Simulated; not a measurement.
# O6Sr2CuTe, a composed functional: a self-consistent calculation at fixed positions

Program: an electronic-structure code (development build), plane waves with its own PAW datasets. The cell is strained, with displaced atoms. It was generated, and needn't be a real material.

## Input

Lengths are in Å, energies in eV and positions fractional. Keys for the starting density, mixing and convergence are left out.

```yaml
crystal:
  lattice:
    - [-0.045442, 5.47421, -0.015643]
    - [5.512199, -0.045442, 0.004757]
    - [2.72967, 2.726577, -4.320503]
  atoms:
    - { symbol: O, position: [0.208269, 0.289211, 0.018986] }
    - { symbol: O, position: [0.33569, 0.793736, 0.975327] }
    - { symbol: O, position: [0.808072, 0.682878, 0.983027] }
    - { symbol: O, position: [0.712014, 0.192135, 0.992289] }
    - { symbol: O, position: [0.276365, 0.268312, 0.437114] }
    - { symbol: O, position: [0.732054, 0.730443, 0.551598] }
    - { symbol: Sr, position: [0.743949, 0.264306, 0.492587] }
    - { symbol: Sr, position: [0.272553, 0.761119, 0.475622] }
    - { symbol: Cu, position: [0.978809, 0.971871, 0.039068] }
    - { symbol: Te, position: [0.491769, 0.492153, 0.015157] }
kpoints:
  mp_grid: { grid: [2, 2, 3], shift: [0, 0, 0] }
magnetization:
  spin_polarized: false
scf:
  occupations: { method: gaussian, width: 0.1051 }
hamiltonian:
  pseudopotentials: { kind: paw }
  xc: { exchange: pbe, correlation: pbe, exx: { coeff: 0.339 } }
basis:
  ecutwfc: 420
```

## Result

The hybrid ran on the mesh above. Its free energy and density were then corrected to a 4×4×4 mesh, by adding the change that a PBE run showed between the two meshes.

- Free energy: -24108.8802 eV per cell, -2410.8880 eV per atom (its zero depends on the PAW datasets)
- Valence electrons: 91
- k-points at the start of the run: 8
- Spin: not polarised

Electrons near each atom are the smooth valence density's integral over a sphere (radii in Å: O 0.95, Sr 1.40, Cu 1.40, Te 1.40). The spheres may overlap, only waves up to 11 Å⁻¹ are summed, and the values aren't ionic charges.

| Atom | Electrons |
|---|---|
| O 1 | 5.80 |
| O 2 | 5.83 |
| O 3 | 5.79 |
| O 4 | 5.71 |
| O 5 | 5.84 |
| O 6 | 5.74 |
| Sr 7 | 8.00 |
| Sr 8 | 8.00 |
| Cu 9 | 18.55 |
| Te 10 | 15.54 |

Long-wave Fourier components of the smooth valence density, as its integral over the cell times exp(-iG·r), in electrons:

| h k l | d, Å | Re | Im |
|---|---|---|---|
| 0 1 0 | 4.649 | 2.80 | 2.17 |
| 0 1 1 | 4.642 | 0.96 | -0.69 |
| 1 0 1 | 4.634 | 1.19 | -1.32 |
| 1 0 0 | 4.611 | 1.04 | 2.17 |
| 0 0 1 | 4.315 | 25.7 | -5.69 |
| 1 -1 0 | 3.916 | 23.3 | -0.44 |
| 1 1 1 | 3.852 | 23.0 | 1.26 |
| 1 -1 1 | 2.908 | 21.5 | -4.07 |
| 1 -1 -1 | 2.893 | 21.1 | 5.41 |
| 1 1 2 | 2.878 | 22.2 | -2.63 |
| 1 1 0 | 2.870 | 20.1 | 3.22 |
| 0 2 1 | 2.756 | 26.2 | -0.97 |
| 2 0 1 | 2.737 | 25.4 | 2.29 |
| 1 0 2 | 2.552 | 7.75 | -3.56 |

This state isn't known to be the ground state.
